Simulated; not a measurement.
# Ni5Eu, PBE: a self-consistent calculation at fixed positions

Program: an electronic-structure code (development build), plane waves with its own PAW datasets. The cell is a known structure type with other elements put in, at an estimated volume. It was generated, and needn't be a real material.

## Input

Lengths are in Å, energies in eV and positions fractional. Keys for the starting density, mixing and convergence are left out.

```yaml
crystal:
  lattice:
    - [2.53686092, 4.39396732, 0.0]
    - [-2.53686092, 4.39396732, 0.0]
    - [0.0, 0.0, 4.13799485]
  atoms:
    - { symbol: Ni, position: [0.5, 0.5, 0.5], spin: 2.0 }
    - { symbol: Ni, position: [0.5, 0.0, 0.5], spin: -2.0 }
    - { symbol: Ni, position: [0.0, 0.5, 0.5], spin: 2.0 }
    - { symbol: Ni, position: [0.3333, 0.3334, 0.0], spin: -2.0 }
    - { symbol: Ni, position: [0.6666, 0.6667, 0.0], spin: 2.0 }
    - { symbol: Eu, position: [0.0, 0.0, 0.0], spin: -7.0 }
kpoints:
  mp_grid: { grid: [4, 4, 4], shift: [0.0, 0.0, 0.0] }
magnetization:
  spin_polarized: true
scf:
  occupations: { method: gaussian, width: 0.0117 }
hamiltonian:
  pseudopotentials: { kind: paw }
  xc: pbe
basis:
  ecutwfc: 420
```

## Result

- Free energy: -37965.7913 eV per cell, -6327.6319 eV per atom (its zero depends on the PAW datasets)
- Energy extrapolated to zero smearing: -37965.7904 eV per cell
- Valence electrons: 107
- k-points at the start of the run: 30
- Spin: collinear
- Total spin moment of the cell: about -4.5 μB

Electrons near each atom are the smooth valence density's integral over a sphere (radii in Å: Ni 1.38, Eu 1.40). The spheres may overlap, only waves up to 11 Å⁻¹ are summed, and the values aren't ionic charges. The spin moments are the program's own, from other spheres that don't overlap.

| Atom | Electrons | Spin moment, μB |
|---|---|---|
| Ni 1 | 17.66 | 0.53 |
| Ni 2 | 17.66 | 0.53 |
| Ni 3 | 17.66 | 0.53 |
| Ni 4 | 17.62 | 0.46 |
| Ni 5 | 17.62 | 0.47 |
| Eu 6 | 14.87 | -6.56 |

Long-wave Fourier components of the smooth valence density, as its integral over the cell times exp(-iG·r), in electrons:

| h k l | d, Å | Re | Im |
|---|---|---|---|
| 0 1 0 | 4.394 | -18.7 | 0.00 |
| 1 0 0 | 4.394 | -18.7 | 0.00 |
| 1 1 0 | 4.394 | -18.7 | 0.00 |
| 0 0 1 | 4.138 | -3.12 | 0.00 |
| 0 1 1 | 3.012 | 9.70 | 0.00 |
| 0 1 -1 | 3.012 | 9.70 | 0.00 |
| 1 0 1 | 3.012 | 9.70 | 0.00 |
| 1 0 -1 | 3.012 | 9.70 | 0.00 |
| 1 1 1 | 3.012 | 9.70 | 0.00 |
| 1 1 -1 | 3.012 | 9.70 | 0.00 |
| 1 -1 0 | 2.537 | 20.5 | 0.02 |
| 1 2 0 | 2.537 | 20.5 | -0.01 |
| 2 1 0 | 2.537 | 20.5 | 0.01 |
| 0 2 0 | 2.197 | 29.3 | 0.01 |

This state isn't known to be the ground state.
